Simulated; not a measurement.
# CrTe, PBE: a self-consistent calculation at fixed positions

Program: an electronic-structure code (development build), plane waves with its own PAW datasets. The cell is a known structure type with other elements put in, at an estimated volume. It was generated, and needn't be a real material.

## Input

Lengths are in Å, energies in eV and positions fractional. Keys for the starting density, mixing and convergence are left out.

```yaml
crystal:
  lattice:
    - [0.0, 2.91797252, 2.91797252]
    - [2.91797252, 0.0, 2.91797252]
    - [2.91797252, 2.91797252, 0.0]
  atoms:
    - { symbol: Cr, position: [0.0, 0.0, 0.0], spin: 4.0 }
    - { symbol: Te, position: [0.5, 0.5, 0.5] }
kpoints:
  mp_grid: { grid: [5, 5, 5], shift: [0.0, 0.0, 0.0] }
magnetization:
  spin_polarized: true
scf:
  occupations: { method: fermi_dirac }
hamiltonian:
  pseudopotentials: { kind: paw }
  xc: pbe
basis:
  ecutwfc: 420
```

## Result

- Free energy: -10357.6203 eV per cell, -5178.8102 eV per atom (its zero depends on the PAW datasets)
- Energy extrapolated to zero smearing: -10357.5985 eV per cell
- Valence electrons: 30
- k-points at the start of the run: 10
- Spin: collinear
- Total spin moment of the cell: about 4.0 μB

Electrons near each atom are the smooth valence density's integral over a sphere (radii in Å: Cr 1.40, Te 1.40). The spheres may overlap, only waves up to 11 Å⁻¹ are summed, and the values aren't ionic charges. The spin moments are the program's own, from other spheres that don't overlap.

| Atom | Electrons | Spin moment, μB |
|---|---|---|
| Cr 1 | 12.89 | 3.80 |
| Te 2 | 14.16 | -0.14 |

Long-wave Fourier components of the smooth valence density, as its integral over the cell times exp(-iG·r), in electrons:

| h k l | d, Å | Re | Im |
|---|---|---|---|
| 0 0 1 | 3.369 | -0.29 | 0.00 |
| 0 1 0 | 3.369 | -0.29 | 0.00 |
| 1 0 0 | 3.369 | -0.29 | 0.00 |
| 1 1 1 | 3.369 | -0.29 | 0.00 |
| 0 1 1 | 2.918 | 18.3 | 0.00 |
| 1 0 1 | 2.918 | 18.3 | 0.00 |
| 1 1 0 | 2.918 | 18.3 | 0.00 |
| 0 1 -1 | 2.063 | 13.2 | 0.00 |
| 1 0 -1 | 2.063 | 13.2 | 0.00 |
| 1 1 2 | 2.063 | 13.2 | 0.00 |
| 1 2 1 | 2.063 | 13.2 | 0.00 |
| 1 -1 0 | 2.063 | 13.2 | 0.00 |
| 2 1 1 | 2.063 | 13.2 | 0.00 |
| 1 1 -1 | 1.760 | 0.83 | 0.00 |

This state isn't known to be the ground state.
